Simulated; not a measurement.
# F6CdPt, a composed functional: a self-consistent calculation at fixed positions

Program: an electronic-structure code (development build), plane waves with its own PAW datasets. The cell is strained, with displaced atoms. It was generated, and needn't be a real material.

## Input

Lengths are in Å, energies in eV and positions fractional. Keys for the starting density, mixing and convergence are left out.

```yaml
crystal:
  lattice:
    - [5.115278, 0.014118, 0.009226]
    - [-2.545412, 4.478946, 0.028256]
    - [-2.544777, 1.524423, 4.790218]
  atoms:
    - { symbol: F, position: [0.25387, 0.076183, 0.805476] }
    - { symbol: F, position: [0.915344, 0.402352, 0.772503] }
    - { symbol: F, position: [0.638814, 0.743694, 0.796223] }
    - { symbol: F, position: [0.761827, 0.904552, 0.214685] }
    - { symbol: F, position: [0.121798, 0.627314, 0.22345] }
    - { symbol: F, position: [0.360201, 0.245312, 0.202299] }
    - { symbol: Cd, position: [0.49777, 0.484162, 0.512297] }
    - { symbol: Pt, position: [0.99911, 0.985745, 0.004731] }
kpoints:
  mp_grid: { grid: [4, 4, 4], shift: [0.5, 0.0, 0.0] }
magnetization:
  spin_polarized: false
scf:
  occupations: { method: fermi_dirac, width: 0.0162 }
  lower_state_search: "off"
hamiltonian:
  pseudopotentials: { kind: paw }
  xc:
    exchange: { pbe: { weight: 1.0, kappa: 0.545, mu: 0.2666 } }
    correlation: lyp
basis:
  ecutwfc: 420
```

## Result

- Free energy: -25705.7095 eV per cell, -3213.2137 eV per atom (its zero depends on the PAW datasets)
- Energy extrapolated to zero smearing: -25705.7095 eV per cell
- Valence electrons: 80
- k-points at the start of the run: 32
- Spin: not polarised

Electrons near each atom are the smooth valence density's integral over a sphere (radii in Å: F 0.96, Cd 1.40, Pt 1.40). The spheres may overlap, only waves up to 11 Å⁻¹ are summed, and the values aren't ionic charges.

| Atom | Electrons |
|---|---|
| F 1 | 6.79 |
| F 2 | 6.67 |
| F 3 | 6.77 |
| F 4 | 6.78 |
| F 5 | 6.74 |
| F 6 | 6.75 |
| Cd 7 | 18.72 |
| Pt 8 | 17.99 |

Long-wave Fourier components of the smooth valence density, as the integral over the cell of the density times exp(-iG·r), in electrons:

| h k l | d, Å | Re | Im |
|---|---|---|---|
| 0 0 1 | 4.784 | 6.85 | 0.69 |
| 1 0 0 | 4.267 | -0.41 | -1.33 |
| 0 1 0 | 4.263 | -1.38 | 1.13 |
| 1 -1 -1 | 4.241 | -1.65 | -0.51 |
| 0 1 1 | 3.829 | 31.3 | 0.08 |
| 1 0 -1 | 3.767 | 31.1 | 0.52 |
| 1 -1 0 | 3.764 | 31.1 | -3.04 |
| 1 0 1 | 2.808 | 18.2 | -1.75 |
| 1 -1 -2 | 2.795 | 20.2 | 0.10 |
| 0 1 -1 | 2.782 | 21.8 | 4.23 |
| 1 1 0 | 2.588 | 6.57 | 2.33 |
| 1 -2 -1 | 2.575 | 8.08 | -2.36 |
| 2 -1 -1 | 2.558 | 5.82 | 1.41 |
| 0 1 2 | 2.434 | -3.80 | 0.34 |

This state isn't known to be the ground state.
